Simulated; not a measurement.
# Ir2B2Bi, a composed functional: a self-consistent calculation at fixed positions

Program: an electronic-structure code (development build), plane waves with its own PAW datasets. The cell is a known structure type with other elements put in, at an estimated volume. It was generated, and needn't be a real material.

## Input

Lengths are in Å, energies in eV and positions fractional. Keys for the starting density, mixing and convergence are left out.

```yaml
crystal:
  lattice:
    - [0.0, 3.20774512, 0.0]
    - [3.20774512, 0.0, 0.0]
    - [1.60387206, 1.60387206, -6.83141091]
  atoms:
    - { symbol: Ir, position: [0.37347, 0.37347, 0.25306] }
    - { symbol: Ir, position: [0.62653, 0.62653, 0.74694] }
    - { symbol: B, position: [0.75, 0.25, 0.5] }
    - { symbol: B, position: [0.25, 0.75, 0.5] }
    - { symbol: Bi, position: [0.0, 0.0, 0.0] }
kpoints:
  mp_grid: { grid: [6, 6, 3], shift: [0.5, 0.5, 0.5] }
magnetization:
  spin_polarized: false
scf:
  occupations: { method: fermi_dirac }
  lower_state_search: "off"
hamiltonian:
  pseudopotentials: { kind: paw }
  xc: { exchange: { slater: 0.38, b88: 0.62 }, correlation: pbe }
basis:
  ecutwfc: 420
```

## Result

- Free energy: -36216.8236 eV per cell, -7243.3647 eV per atom (its zero depends on the PAW datasets)
- Energy extrapolated to zero smearing: -36216.7854 eV per cell
- Valence electrons: 55
- k-points at the start of the run: 33
- Spin: not polarised

Electrons near each atom are the smooth valence density's integral over a sphere (radii in Å: Ir 1.40, B 1.15, Bi 1.40). The spheres may overlap, only waves up to 11 Å⁻¹ are summed, and the values aren't ionic charges.

| Atom | Electrons |
|---|---|
| Ir 1 | 16.07 |
| Ir 2 | 16.07 |
| B 3 | 2.62 |
| B 4 | 2.62 |
| Bi 5 | 13.12 |

Long-wave Fourier components of the smooth valence density, as its integral over the cell times exp(-iG·r), in electrons:

| h k l | d, Å | Re | Im |
|---|---|---|---|
| 0 0 1 | 6.831 | 7.28 | 0.00 |
| 0 0 2 | 3.416 | -10.3 | 0.00 |
| 0 1 0 | 3.123 | -6.19 | 0.00 |
| 0 1 1 | 3.123 | -6.19 | 0.00 |
| 1 0 0 | 3.123 | -6.19 | 0.00 |
| 1 0 1 | 3.123 | -6.19 | 0.00 |
| 0 1 2 | 2.623 | 19.2 | 0.00 |
| 0 1 -1 | 2.623 | 19.2 | 0.00 |
| 1 0 2 | 2.623 | 19.2 | 0.00 |
| 1 0 -1 | 2.623 | 19.2 | 0.00 |
| 0 0 3 | 2.277 | 5.22 | 0.00 |
| 1 1 1 | 2.268 | 18.1 | 0.00 |
| 1 -1 0 | 2.268 | 18.1 | 0.00 |
| 1 1 2 | 2.153 | 5.82 | 0.00 |

This state isn't known to be the ground state.
